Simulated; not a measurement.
# Ni3Se4, r2SCAN +U: a self-consistent calculation at fixed positions

Program: an electronic-structure code (development build), plane waves with its own PAW datasets. The cell is a known structure type with other elements put in, then strained and with its atoms displaced. It was generated, and needn't be a real material.

## Input

Lengths are in Å, energies in eV and positions fractional. Keys for the starting density, mixing and convergence are left out.

```yaml
crystal:
  lattice:
    - [-0.009507, 3.421378, 0.027871]
    - [6.49385, -1.728936, -0.008525]
    - [2.612513, -0.052268, -5.480177]
  atoms:
    - { symbol: Ni, position: [0.777519, 0.483703, 0.302788], spin: 2.0 }
    - { symbol: Ni, position: [0.294264, 0.4999, 0.732088], spin: 2.0 }
    - { symbol: Ni, position: [0.059864, 0.02647, 0.961285], spin: 2.0 }
    - { symbol: Se, position: [0.100662, 0.222021, 0.566879] }
    - { symbol: Se, position: [0.86069, 0.761956, 0.45687] }
    - { symbol: Se, position: [0.601772, 0.27473, 0.993215] }
    - { symbol: Se, position: [0.352011, 0.703686, 0.9774] }
kpoints:
  mp_grid: { grid: [6, 3, 4], shift: [0.0, 0.5, 0.5] }
magnetization:
  spin_polarized: true
scf:
  occupations: { method: fermi_dirac }
hamiltonian:
  pseudopotentials: { kind: paw }
  xc: r2scan
  hubbard:
    projectors: all-electron-ortho-atomic
    sites: [{ species: Ni, l: d, u_eff: 4.71 }]
    double_counting: amf
basis:
  ecutwfc: 500
```

## Result

- Free energy: -39452.1989 eV per cell, -5636.0284 eV per atom (its zero depends on the PAW datasets)
- Energy extrapolated to zero smearing: -39452.1610 eV per cell
- Valence electrons: 118
- k-points at the start of the run: 36
- Spin: collinear
- Total spin moment of the cell: about 4.1 μB

Electrons near each atom are the smooth valence density's integral over a sphere (radii in Å: Ni 1.38, Se 1.40). The spheres may overlap, only waves up to 11 Å⁻¹ are summed, and the values aren't ionic charges. The spin moments are the program's own, from other spheres that don't overlap.

| Atom | Electrons | Spin moment, μB |
|---|---|---|
| Ni 1 | 17.44 | 1.54 |
| Ni 2 | 17.87 | 1.26 |
| Ni 3 | 17.61 | 1.46 |
| Se 4 | 15.35 | -0.07 |
| Se 5 | 15.12 | -0.09 |
| Se 6 | 15.45 | -0.03 |
| Se 7 | 15.19 | -0.03 |

Long-wave Fourier components of the smooth valence density, as its integral over the cell times exp(-iG·r), in electrons:

| h k l | d, Å | Re | Im |
|---|---|---|---|
| 0 1 0 | 5.860 | -19.3 | -4.63 |
| 0 0 1 | 5.482 | 10.1 | 9.27 |
| 0 1 1 | 5.296 | 20.2 | -0.44 |
| 0 1 -1 | 3.349 | 5.93 | -5.62 |
| 1 0 0 | 3.286 | 12.0 | -5.22 |
| 1 -1 0 | 3.282 | 19.2 | -2.65 |
| 0 2 1 | 3.223 | 13.5 | -5.16 |
| 0 1 2 | 3.033 | 19.0 | -0.47 |
| 1 -1 -1 | 3.002 | 16.3 | -11.8 |
| 1 0 1 | 2.958 | 14.2 | -14.4 |
| 0 2 0 | 2.930 | -0.96 | -6.42 |
| 0 0 2 | 2.741 | 24.3 | 12.5 |
| 1 0 -1 | 2.696 | -47.2 | -8.99 |
| 1 -1 1 | 2.661 | -40.4 | 7.92 |

A later search on this cell and these settings reached a lower state, so the state above isn't the ground state.
